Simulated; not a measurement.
# MnO, HSE06: a self-consistent calculation at fixed positions

Program: an electronic-structure code (development build), plane waves with its own PAW datasets. The cell is a known structure type with other elements put in, at an estimated volume. It was generated, and needn't be a real material.

## Input

Lengths are in Å, energies in eV and positions fractional. Keys for the starting density, mixing and convergence are left out.

```yaml
crystal:
  lattice:
    - [0.0, 2.058609, 2.058609]
    - [2.058609, 0.0, 2.058609]
    - [2.058609, 2.058609, 0.0]
  atoms:
    - { symbol: Mn, position: [0.0, 0.0, 0.0], spin: -1.0 }
    - { symbol: O, position: [0.5, 0.5, 0.5] }
kpoints:
  mp_grid: { grid: [5, 5, 5], shift: [0, 0, 0] }
magnetization:
  spin_polarized: true
scf:
  occupations: { method: fermi_dirac }
hamiltonian:
  pseudopotentials: { kind: paw }
  xc: hse06
basis:
  ecutwfc: 420
```

## Result

The hybrid ran on the mesh above. Its free energy and density were then corrected to a 7×7×7 mesh, by adding the change that a PBE run showed between the two meshes.

- Free energy: -4465.6276 eV per cell, -2232.8138 eV per atom (its zero depends on the PAW datasets)
- Valence electrons: 21
- k-points at the start of the run: 10
- Spin: collinear
- Total spin moment of the cell: about -4.9 μB

Electrons near each atom are the smooth valence density's integral over a sphere (radii in Å: Mn 1.40, O 0.95). The spheres may overlap, only waves up to 11 Å⁻¹ are summed, and the values aren't ionic charges. The spin moments are the program's own, from other spheres that don't overlap.

| Atom | Electrons | Spin moment, μB |
|---|---|---|
| Mn 1 | 14.97 | -4.10 |
| O 2 | 5.91 | -0.30 |

Long-wave Fourier components of the smooth valence density, as its integral over the cell times exp(-iG·r), in electrons:

| h k l | d, Å | Re | Im |
|---|---|---|---|
| 0 0 1 | 2.377 | 5.13 | 0.00 |
| 0 1 0 | 2.377 | 5.13 | 0.00 |
| 1 0 0 | 2.377 | 5.13 | 0.00 |
| 1 1 1 | 2.377 | 5.13 | 0.00 |
| 0 1 1 | 2.059 | 11.1 | 0.00 |
| 1 0 1 | 2.059 | 11.1 | 0.00 |
| 1 1 0 | 2.059 | 11.1 | 0.00 |
| 0 1 -1 | 1.456 | 6.74 | 0.00 |
| 1 0 -1 | 1.456 | 6.74 | 0.00 |
| 1 1 2 | 1.456 | 6.74 | 0.00 |
| 1 2 1 | 1.456 | 6.74 | 0.00 |
| 1 -1 0 | 1.456 | 6.74 | 0.00 |
| 2 1 1 | 1.456 | 6.74 | 0.00 |
| 1 1 -1 | 1.241 | 2.67 | 0.00 |

This state isn't known to be the ground state.
